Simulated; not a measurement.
# Cu2Bi4S8K2, r2SCAN: a self-consistent calculation at fixed positions

Program: an electronic-structure code (development build), plane waves with its own PAW datasets. The cell is strained, with displaced atoms. It was generated, and needn't be a real material.

## Input

Lengths are in Å, energies in eV and positions fractional. Keys for the starting density, mixing and convergence are left out.

```yaml
crystal:
  lattice:
    - [3.900076, -0.010279, 0.002816]
    - [1.967611, -6.644798, 0.029531]
    - [-0.009971, 0.058243, -13.832576]
  atoms:
    - { symbol: Cu, position: [0.163396, 0.691673, 0.520633] }
    - { symbol: Cu, position: [0.841004, 0.306648, 0.029156] }
    - { symbol: Bi, position: [0.369258, 0.238405, 0.829702] }
    - { symbol: Bi, position: [0.613203, 0.780715, 0.332406] }
    - { symbol: S, position: [0.231019, 0.506168, 0.37308] }
    - { symbol: S, position: [0.755006, 0.520505, 0.8703] }
    - { symbol: S, position: [0.281263, 0.463549, 0.643283] }
    - { symbol: S, position: [0.698826, 0.530974, 0.13219] }
    - { symbol: Bi, position: [0.669598, 0.690409, 0.708365] }
    - { symbol: Bi, position: [0.352162, 0.306871, 0.209074] }
    - { symbol: S, position: [0.01237, 0.974081, 0.780697] }
    - { symbol: S, position: [0.987011, 0.030908, 0.276788] }
    - { symbol: K, position: [0.104516, 0.767482, 0.99793] }
    - { symbol: K, position: [0.895835, 0.218327, 0.492712] }
    - { symbol: S, position: [0.407382, 0.137342, 0.996141] }
    - { symbol: S, position: [0.57807, 0.863919, 0.499966] }
kpoints:
  mp_grid: { grid: [5, 3, 2], shift: [0.5, 0.5, 0.5] }
magnetization:
  spin_polarized: false
scf:
  occupations: { method: fermi_dirac }
  lower_state_search: "off"
hamiltonian:
  pseudopotentials: { kind: paw }
  xc: r2scan
basis:
  ecutwfc: 500
```

## Result

- Free energy: -73246.7607 eV per cell, -4577.9225 eV per atom (its zero depends on the PAW datasets)
- Energy extrapolated to zero smearing: -73246.7606 eV per cell
- Valence electrons: 164
- k-points at the start of the run: 15
- Spin: not polarised

Electrons near each atom are the smooth valence density's integral over a sphere (radii in Å: Cu 1.40, Bi 1.40, S 1.32, K 1.40). The spheres may overlap, only waves up to 11 Å⁻¹ are summed, and the values aren't ionic charges.

| Atom | Electrons |
|---|---|
| Cu 1 | 18.86 |
| Cu 2 | 19.01 |
| Bi 3 | 12.80 |
| Bi 4 | 12.84 |
| S 5 | 5.46 |
| S 6 | 5.46 |
| S 7 | 5.45 |
| S 8 | 5.58 |
| Bi 9 | 12.76 |
| Bi 10 | 12.72 |
| S 11 | 5.36 |
| S 12 | 5.39 |
| K 13 | 7.88 |
| K 14 | 7.86 |
| S 15 | 5.56 |
| S 16 | 5.59 |

Long-wave Fourier components of the smooth valence density, as its integral over the cell times exp(-iG·r), in electrons:

| h k l | d, Å | Re | Im |
|---|---|---|---|
| 0 0 1 | 13.832 | -0.04 | -0.71 |
| 0 0 2 | 6.916 | 12.3 | 3.16 |
| 0 1 0 | 6.639 | -19.4 | 0.28 |
| 0 1 -1 | 6.005 | 5.69 | -39.7 |
| 0 1 1 | 5.966 | -8.07 | -42.3 |
| 0 1 -2 | 4.810 | -2.60 | -11.9 |
| 0 1 2 | 4.769 | -6.39 | 14.5 |
| 0 0 3 | 4.611 | -1.00 | -3.98 |
| 0 1 -3 | 3.802 | 1.30 | 7.51 |
| 0 1 3 | 3.772 | -0.28 | 11.0 |
| 1 1 0 | 3.747 | 1.56 | 0.63 |
| 1 0 0 | 3.737 | 1.96 | -0.68 |
| 1 1 -1 | 3.620 | 0.74 | -11.8 |
| 1 1 1 | 3.614 | -0.89 | -16.2 |

This state isn't known to be the ground state.
